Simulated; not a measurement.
# Hf2Br2N2H6, PBE: a self-consistent calculation at fixed positions

Program: an electronic-structure code (development build), plane waves with its own PAW datasets. The cell is a known structure type with other elements put in, then strained and with its atoms displaced. It was generated, and needn't be a real material.

## Input

Lengths are in Å, energies in eV and positions fractional. Keys for the starting density, mixing and convergence are left out.

```yaml
crystal:
  lattice:
    - [4.203543, 0.049696, -0.038986]
    - [0.069607, 6.127789, -0.103961]
    - [-0.952651, -0.129098, 6.677702]
  atoms:
    - { symbol: Hf, position: [0.6354, 0.24188, 0.021291] }
    - { symbol: Hf, position: [0.34625, 0.741564, 0.969309] }
    - { symbol: Br, position: [0.029978, 0.241291, 0.758572] }
    - { symbol: Br, position: [0.949845, 0.748704, 0.224982] }
    - { symbol: "N", position: [0.466039, 0.250766, 0.321839] }
    - { symbol: "N", position: [0.519752, 0.741134, 0.689127] }
    - { symbol: H, position: [0.628468, 0.242816, 0.423311] }
    - { symbol: H, position: [0.380369, 0.746252, 0.571852] }
    - { symbol: H, position: [0.315689, 0.395215, 0.308943] }
    - { symbol: H, position: [0.657039, 0.882969, 0.68466] }
    - { symbol: H, position: [0.668999, 0.599576, 0.688022] }
    - { symbol: H, position: [0.342799, 0.10417, 0.315946] }
kpoints:
  mp_grid: { grid: [4, 3, 3], shift: [0.0, 0.0, 0.5] }
magnetization:
  spin_polarized: false
scf:
  occupations: { method: fermi_dirac }
  lower_state_search: "off"
hamiltonian:
  pseudopotentials: { kind: paw }
  xc: pbe
basis:
  ecutwfc: 420
```

## Result

- Free energy: -37872.3923 eV per cell, -3156.0327 eV per atom (its zero depends on the PAW datasets)
- Energy extrapolated to zero smearing: -37872.2636 eV per cell
- Valence electrons: 82
- k-points at the start of the run: 19
- Spin: not polarised

Electrons near each atom are the smooth valence density's integral over a sphere (radii in Å: Hf 1.40, Br 1.40, N 1.02, H 0.66). The spheres may overlap, only waves up to 11 Å⁻¹ are summed, and the values aren't ionic charges.

| Atom | Electrons |
|---|---|
| Hf 1 | 23.92 |
| Hf 2 | 24.01 |
| Br 3 | 6.15 |
| Br 4 | 6.17 |
| N 5 | 5.59 |
| N 6 | 5.61 |
| H 7 | 1.23 |
| H 8 | 1.18 |
| H 9 | 0.84 |
| H 10 | 0.88 |
| H 11 | 0.87 |
| H 12 | 0.90 |

Long-wave Fourier components of the smooth valence density, as its integral over the cell times exp(-iG·r), in electrons:

| h k l | d, Å | Re | Im |
|---|---|---|---|
| 0 0 1 | 6.666 | 41.3 | 1.53 |
| 0 1 0 | 6.124 | -0.10 | -0.01 |
| 0 1 -1 | 4.589 | 7.63 | 0.88 |
| 0 1 1 | 4.434 | -7.56 | 0.20 |
| 1 0 0 | 4.155 | -27.5 | -1.33 |
| 1 0 -1 | 3.791 | -23.0 | -0.48 |
| 1 1 0 | 3.467 | 26.4 | 2.97 |
| 1 -1 0 | 3.410 | -25.7 | -0.01 |
| 0 0 2 | 3.333 | 22.8 | 1.73 |
| 1 0 1 | 3.311 | -14.1 | -1.34 |
| 1 1 -1 | 3.276 | 10.5 | 0.99 |
| 1 -1 -1 | 3.172 | -10.9 | 0.66 |
| 0 2 0 | 3.062 | -48.2 | -4.40 |
| 0 1 -2 | 2.971 | 2.95 | -0.52 |

This state isn't known to be the ground state.
